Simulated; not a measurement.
# Fe6Ga6Sc, a composed functional: a self-consistent calculation at fixed positions

Program: an electronic-structure code (development build), plane waves with its own PAW datasets. The cell is a slab in vacuum. It was generated, and needn't be a real material.

## Input

Lengths are in Å, energies in eV and positions fractional. Keys for the starting density, mixing and convergence are left out.

```yaml
crystal:
  lattice:
    - [6.574258, 0.0, 0.0]
    - [-1.973864, -4.660798, 0.0]
    - [0.0, 0.0, 22.13643101]
  atoms:
    - { symbol: Fe, position: [0.739999, 0.895424, 0.59074951] }
    - { symbol: Fe, position: [0.244071, 0.658941, 0.45305616] }
    - { symbol: Ga, position: [0.156704, 0.109941, 0.6160176] }
    - { symbol: Ga, position: [0.836562, 0.455247, 0.43001952] }
    - { symbol: Ga, position: [0.323942, 0.192043, 0.47764396] }
    - { symbol: Ga, position: [0.657334, 0.353913, 0.56704098] }
    - { symbol: Sc, position: [0.991761, 0.024639, 0.38478156] }
    - { symbol: Ga, position: [0.645035, 0.849292, 0.47969774] }
    - { symbol: Ga, position: [0.334393, 0.690767, 0.56540972] }
    - { symbol: Fe, position: [0.984162, 0.272345, 0.52295686] }
    - { symbol: Fe, position: [0.988597, 0.769313, 0.52000702] }
    - { symbol: Fe, position: [0.497443, 0.041445, 0.38407608] }
    - { symbol: Fe, position: [0.504037, 0.554523, 0.3839824] }
kpoints:
  mp_grid: { grid: [3, 4, 1], shift: [0.5, 0.5, 0.0] }
magnetization:
  spin_polarized: false
scf:
  occupations: { method: fermi_dirac }
  lower_state_search: "off"
hamiltonian:
  pseudopotentials: { kind: paw }
  xc: { exchange: r2scan, correlation: pbesol }
efield:
  axis: 3
  dipole_correction: true
  amplitude: 0.15
basis:
  ecutwfc: 500
```

## Result

- Free energy: -51843.8517 eV per cell, -3987.9886 eV per atom (its zero depends on the PAW datasets)
- Energy extrapolated to zero smearing: -51843.5190 eV per cell
- Valence electrons: 185
- k-points at the start of the run: 6
- Spin: not polarised

Electrons near each atom are the smooth valence density's integral over a sphere (radii in Å: Fe 1.40, Ga 1.40, Sc 1.40). The spheres may overlap, only waves up to 11 Å⁻¹ are summed, and the values aren't ionic charges.

| Atom | Electrons |
|---|---|
| Fe 1 | 15.62 |
| Fe 2 | 15.89 |
| Ga 3 | 11.79 |
| Ga 4 | 12.21 |
| Ga 5 | 12.14 |
| Ga 6 | 11.98 |
| Sc 7 | 9.23 |
| Ga 8 | 12.25 |
| Ga 9 | 12.05 |
| Fe 10 | 15.90 |
| Fe 11 | 15.91 |
| Fe 12 | 15.48 |
| Fe 13 | 15.48 |

Long-wave Fourier components of the smooth valence density, as its integral over the cell times exp(-iG·r), in electrons:

| h k l | d, Å | Re | Im |
|---|---|---|---|
| 0 0 1 | 22.136 | -162 | -10.1 |
| 0 0 2 | 11.068 | 105 | 12.8 |
| 0 0 3 | 7.379 | -38.2 | -5.98 |
| 1 0 0 | 6.054 | -3.58 | 1.78 |
| 1 0 1 | 5.839 | -1.97 | 13.6 |
| 1 0 -1 | 5.839 | 1.12 | -16.6 |
| 0 0 4 | 5.534 | -11.6 | -5.99 |
| 1 0 2 | 5.311 | 14.7 | -21.8 |
| 1 0 -2 | 5.311 | 5.79 | 22.4 |
| 1 0 3 | 4.680 | -29.5 | 20.5 |
| 1 0 -3 | 4.680 | -11.8 | -15.7 |
| 1 -1 0 | 4.679 | 5.51 | 10.6 |
| 0 1 0 | 4.661 | 9.10 | 10.1 |
| 1 -1 1 | 4.578 | -4.65 | -2.55 |

This state isn't known to be the ground state.
